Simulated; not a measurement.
# Ni4Ce4Sn4, PBE: a self-consistent calculation at fixed positions

Program: an electronic-structure code (development build), plane waves with its own PAW datasets. The cell is strained, with displaced atoms. It was generated, and needn't be a real material.

## Input

Lengths are in Å, energies in eV and positions fractional. Keys for the starting density, mixing and convergence are left out.

```yaml
crystal:
  lattice:
    - [7.68262, 0.030303, 0.060935]
    - [0.018497, 4.669528, 0.058893]
    - [0.061243, 0.096971, 7.809131]
  atoms:
    - { symbol: Ni, position: [0.817671, 0.270185, 0.575372] }
    - { symbol: Ni, position: [0.701892, 0.772816, 0.099599] }
    - { symbol: Ni, position: [0.309118, 0.249668, 0.874555] }
    - { symbol: Ni, position: [0.198605, 0.796106, 0.366457] }
    - { symbol: Ce, position: [0.010129, 0.248396, 0.215097] }
    - { symbol: Ce, position: [0.484318, 0.772455, 0.701955] }
    - { symbol: Ce, position: [0.509889, 0.234278, 0.317816] }
    - { symbol: Ce, position: [0.975733, 0.741692, 0.785584] }
    - { symbol: Sn, position: [0.214999, 0.26707, 0.556442] }
    - { symbol: Sn, position: [0.307107, 0.739678, 0.072028] }
    - { symbol: Sn, position: [0.676988, 0.227441, 0.920161] }
    - { symbol: Sn, position: [0.785279, 0.717632, 0.435127] }
kpoints:
  mp_grid: { grid: [3, 4, 3], shift: [0.5, 0.0, 0.0] }
magnetization:
  spin_polarized: false
scf:
  occupations: { method: fermi_dirac }
  lower_state_search: "off"
hamiltonian:
  pseudopotentials: { kind: paw }
  xc: pbe
basis:
  ecutwfc: 420
```

## Result

- Free energy: -73763.6375 eV per cell, -6146.9698 eV per atom (its zero depends on the PAW datasets)
- Energy extrapolated to zero smearing: -73763.1911 eV per cell
- Valence electrons: 176
- k-points at the start of the run: 19
- Spin: not polarised

Electrons near each atom are the smooth valence density's integral over a sphere (radii in Å: Ni 1.38, Ce 1.40, Sn 1.40). The spheres may overlap, only waves up to 11 Å⁻¹ are summed, and the values aren't ionic charges.

| Atom | Electrons |
|---|---|
| Ni 1 | 17.57 |
| Ni 2 | 17.45 |
| Ni 3 | 17.46 |
| Ni 4 | 17.56 |
| Ce 5 | 9.29 |
| Ce 6 | 9.35 |
| Ce 7 | 9.35 |
| Ce 8 | 9.27 |
| Sn 9 | 12.46 |
| Sn 10 | 12.38 |
| Sn 11 | 12.34 |
| Sn 12 | 12.50 |

Long-wave Fourier components of the smooth valence density, as the integral over the cell of the density times exp(-iG·r), in electrons:

| h k l | d, Å | Re | Im |
|---|---|---|---|
| 0 0 1 | 7.807 | -4.55 | -2.47 |
| 1 0 0 | 7.682 | -3.43 | -0.23 |
| 1 0 1 | 5.519 | -21.0 | -4.69 |
| 1 0 -1 | 5.433 | -20.5 | 2.24 |
| 0 1 0 | 4.668 | 3.86 | -0.85 |
| 0 1 1 | 4.051 | 32.1 | 2.60 |
| 1 1 0 | 4.003 | -5.51 | -2.75 |
| 1 -1 0 | 3.976 | -0.59 | -3.28 |
| 0 1 -1 | 3.963 | -25.1 | 10.8 |
| 0 0 2 | 3.903 | 16.1 | 6.20 |
| 2 0 0 | 3.841 | -51.6 | 4.18 |
| 1 1 1 | 3.606 | -15.2 | 3.69 |
| 1 -1 -1 | 3.562 | 9.85 | 2.18 |
| 1 -1 1 | 3.524 | 10.8 | 8.73 |

This state isn't known to be the ground state. Spin polarisation was switched off, and a magnetic state may lie much lower.
